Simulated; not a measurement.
# NdCo2Si2, r2SCAN: a self-consistent calculation at fixed positions

Program: an electronic-structure code (development build), plane waves with its own PAW datasets. The cell is a known structure type with other elements put in, at an estimated volume. It was generated, and needn't be a real material.

## Input

Lengths are in Å, energies in eV and positions fractional. Keys for the starting density, mixing and convergence are left out.

```yaml
crystal:
  lattice:
    - [4.07103344, 0.0, 0.0]
    - [-2.03551622, 3.52561941, 0.0]
    - [0.0, 0.0, 6.51345936]
  atoms:
    - { symbol: Nd, position: [0.0, 0.0, 0.0] }
    - { symbol: Co, position: [0.3333, 0.6667, 0.6418] }
    - { symbol: Co, position: [0.6667, 0.3333, 0.3582] }
    - { symbol: Si, position: [0.3333, 0.6667, 0.2643] }
    - { symbol: Si, position: [0.6667, 0.3333, 0.7357] }
kpoints:
  mp_grid: { grid: [5, 5, 3], shift: [0.0, 0.0, 0.5] }
magnetization:
  spin_polarized: true
scf:
  occupations: { method: fermi_dirac }
hamiltonian:
  pseudopotentials: { kind: paw }
  xc: r2scan
basis:
  ecutwfc: 500
```

## Result

- Free energy: -18887.3062 eV per cell, -3777.4612 eV per atom (its zero depends on the PAW datasets)
- Energy extrapolated to zero smearing: -18887.2404 eV per cell
- Valence electrons: 56
- k-points at the start of the run: 38 (the crystal's symmetry wasn't imposed)
- Spin: collinear
- Total spin moment of the cell: about 3.2 μB

Electrons near each atom are the smooth valence density's integral over a sphere (radii in Å: Nd 1.40, Co 1.39, Si 1.40). The spheres may overlap, only waves up to 11 Å⁻¹ are summed, and the values aren't ionic charges. The spin moments are the program's own, from other spheres that don't overlap.

| Atom | Electrons | Spin moment, μB |
|---|---|---|
| Nd 1 | 11.57 | 3.05 |
| Co 2 | 16.49 | 1.52 |
| Co 3 | 16.49 | -1.56 |
| Si 4 | 3.47 | 0.05 |
| Si 5 | 3.47 | -0.06 |

Long-wave Fourier components of the smooth valence density, as its integral over the cell times exp(-iG·r), in electrons:

| h k l | d, Å | Re | Im |
|---|---|---|---|
| 0 0 1 | 6.513 | -8.84 | 0.00 |
| 0 1 0 | 3.526 | -7.32 | 0.01 |
| 1 0 0 | 3.526 | -7.32 | -0.01 |
| 1 -1 0 | 3.526 | -7.34 | 0.01 |
| 0 0 2 | 3.257 | -1.04 | 0.00 |
| 0 1 1 | 3.100 | -0.35 | 0.00 |
| 0 1 -1 | 3.100 | 30.1 | 0.00 |
| 1 0 1 | 3.100 | 30.1 | 0.00 |
| 1 0 -1 | 3.100 | -0.35 | 0.00 |
| 1 -1 1 | 3.100 | -0.34 | 0.00 |
| 1 -1 -1 | 3.100 | 30.1 | 0.00 |
| 0 1 2 | 2.392 | 25.8 | 0.01 |
| 0 1 -2 | 2.392 | -11.0 | 0.00 |
| 1 0 2 | 2.392 | -11.0 | 0.00 |

This state isn't known to be the ground state. An open f shell has many self-consistent states, and a run often ends in a higher one.
